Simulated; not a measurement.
# Co3Lu, PBEsol with spin-orbit coupling: a self-consistent calculation at fixed positions

Program: an electronic-structure code (development build), plane waves with its own PAW datasets. The cell is a known structure type with other elements put in, at an estimated volume. It was generated, and needn't be a real material.

## Input

Lengths are in Å, energies in eV and positions fractional. Keys for the starting density, mixing and convergence are left out.

```yaml
crystal:
  lattice:
    - [3.754808, 0.0, 0.0]
    - [0.0, 3.754808, 0.0]
    - [0.0, 0.0, 3.754808]
  atoms:
    - { symbol: Co, position: [0.0, 0.5, 0.5], spin: 3, spin_axis: [0.0, 0.0, 1.0] }
    - { symbol: Co, position: [0.5, 0.0, 0.5], spin: 3, spin_axis: [0.0, 0.0, 1.0] }
    - { symbol: Co, position: [0.5, 0.5, 0.0], spin: 3, spin_axis: [0.0, 0.0, 1.0] }
    - { symbol: Lu, position: [0.0, 0.0, 0.0] }
kpoints:
  mp_grid: { grid: [5, 5, 5], shift: [0.0, 0.0, 0.0] }
magnetization:
  noncollinear: true
  spin_orbit: true
scf:
  occupations: { method: fermi_dirac, width: 0.0469 }
hamiltonian:
  pseudopotentials: { kind: paw_fr }
  xc: pbesol
basis:
  ecutwfc: 420
```

## Result

- Free energy: -29907.7497 eV per cell, -7476.9374 eV per atom (its zero depends on the PAW datasets)
- Energy extrapolated to zero smearing: -29907.7313 eV per cell
- Valence electrons: 76
- k-points at the start of the run: 18
- Spin: spinor wavefunctions
- Total spin moment of the cell: about (0.0, 0.0, 3.4) μB

Electrons near each atom are the smooth valence density's integral over a sphere (radii in Å: Co 1.39, Lu 1.40). The spheres may overlap, only waves up to 11 Å⁻¹ are summed, and the values aren't ionic charges. The spin moments are the program's own, under a smooth weight round each atom that overlaps its neighbours', so an atom can show some of a neighbour's spin and they needn't add up to the total.

| Atom | Electrons | Spin moment (x, y, z), μB |
|---|---|---|
| Co 1 | 16.86 | 0.00, 0.00, 1.19 |
| Co 2 | 16.86 | 0.00, 0.00, 1.19 |
| Co 3 | 16.86 | 0.00, 0.00, 1.20 |
| Lu 4 | 23.52 | 0.00, 0.00, -0.10 |

Long-wave Fourier components of the smooth valence density, as the integral over the cell of the density times exp(-iG·r), in electrons:

| h k l | d, Å | Re | Im |
|---|---|---|---|
| 0 0 1 | 3.755 | 5.47 | 0.00 |
| 0 1 0 | 3.755 | 5.47 | 0.00 |
| 1 0 0 | 3.755 | 5.47 | 0.00 |
| 0 1 1 | 2.655 | 4.17 | 0.00 |
| 0 1 -1 | 2.655 | 4.17 | 0.00 |
| 1 0 1 | 2.655 | 4.17 | 0.00 |
| 1 0 -1 | 2.655 | 4.17 | 0.00 |
| 1 1 0 | 2.655 | 4.17 | 0.00 |
| 1 -1 0 | 2.655 | 4.17 | 0.00 |
| 1 1 1 | 2.168 | 44.1 | 0.00 |
| 1 1 -1 | 2.168 | 44.1 | 0.00 |
| 1 -1 1 | 2.168 | 44.1 | 0.00 |
| 1 -1 -1 | 2.168 | 44.1 | 0.00 |
| 0 0 2 | 1.877 | 38.7 | 0.00 |

This state isn't known to be the ground state.
